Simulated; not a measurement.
# I2Nd2F2W2Ge2Re2, PBE: a self-consistent calculation at fixed positions

Program: an electronic-structure code (development build), plane waves with its own PAW datasets. The cell is a stack of two films. It was generated, and needn't be a real material.

## Input

Lengths are in Å, energies in eV and positions fractional. Keys for the starting density, mixing and convergence are left out.

```yaml
crystal:
  lattice:
    - [4.24738, 0.075487, 0.080157]
    - [0.137514, 7.803351, -0.064455]
    - [0.158712, -0.070057, 8.473114]
  atoms:
    - { symbol: I, position: [0.208449, 0.076448, 0.137625] }
    - { symbol: I, position: [0.717549, 0.266592, 0.416262] }
    - { symbol: Nd, position: [0.200972, 0.401062, 0.265437] }
    - { symbol: Nd, position: [0.702377, 0.939797, 0.282541] }
    - { symbol: F, position: [0.210521, 0.748407, 0.402663] }
    - { symbol: F, position: [0.718028, 0.602506, 0.142552] }
    - { symbol: W, position: [0.051472, 0.426467, 0.653098] }
    - { symbol: W, position: [0.55469, 0.420591, 0.838483] }
    - { symbol: Ge, position: [0.04932, 0.658203, 0.840263] }
    - { symbol: Ge, position: [0.570788, 0.205065, 0.658445] }
    - { symbol: Re, position: [0.069831, 0.070229, 0.844082] }
    - { symbol: Re, position: [0.541908, 0.781601, 0.657388] }
kpoints:
  mp_grid: { grid: [4, 3, 2], shift: [0.5, 0.0, 0.5] }
magnetization:
  spin_polarized: false
scf:
  occupations: { method: fermi_dirac }
  lower_state_search: "off"
hamiltonian:
  pseudopotentials: { kind: paw }
  xc: pbe
basis:
  ecutwfc: 420
```

## Result

- Free energy: -82382.9946 eV per cell, -6865.2495 eV per atom (its zero depends on the PAW datasets)
- Energy extrapolated to zero smearing: -82382.3049 eV per cell
- Valence electrons: 162
- k-points at the start of the run: 12
- Spin: not polarised

Electrons near each atom are the smooth valence density's integral over a sphere (radii in Å: I 1.40, Nd 1.40, F 0.96, W 1.40, Ge 1.40, Re 1.40). The spheres may overlap, only waves up to 11 Å⁻¹ are summed, and the values aren't ionic charges.

| Atom | Electrons |
|---|---|
| I 1 | 15.51 |
| I 2 | 15.70 |
| Nd 3 | 11.80 |
| Nd 4 | 11.77 |
| F 5 | 6.61 |
| F 6 | 6.62 |
| W 7 | 12.52 |
| W 8 | 12.46 |
| Ge 9 | 13.03 |
| Ge 10 | 13.77 |
| Re 11 | 13.19 |
| Re 12 | 13.02 |

Long-wave Fourier components of the smooth valence density, as its integral over the cell times exp(-iG·r), in electrons:

| h k l | d, Å | Re | Im |
|---|---|---|---|
| 0 0 1 | 8.468 | -8.98 | 13.0 |
| 0 1 0 | 7.799 | -2.73 | -20.0 |
| 0 1 -1 | 5.787 | 8.82 | 21.7 |
| 0 1 1 | 5.687 | 1.67 | -7.04 |
| 1 0 0 | 4.243 | 1.12 | 0.03 |
| 0 0 2 | 4.234 | -38.3 | 3.37 |
| 0 2 0 | 3.899 | -6.35 | -4.00 |
| 1 0 1 | 3.853 | 12.5 | -16.4 |
| 1 1 0 | 3.785 | 1.17 | 1.66 |
| 0 1 -2 | 3.748 | 3.92 | 6.07 |
| 1 0 -1 | 3.737 | 15.8 | -13.3 |
| 0 1 2 | 3.694 | -0.42 | -6.13 |
| 1 -1 0 | 3.672 | -6.69 | -6.90 |
| 0 2 -1 | 3.566 | 22.4 | -11.4 |

This state isn't known to be the ground state.
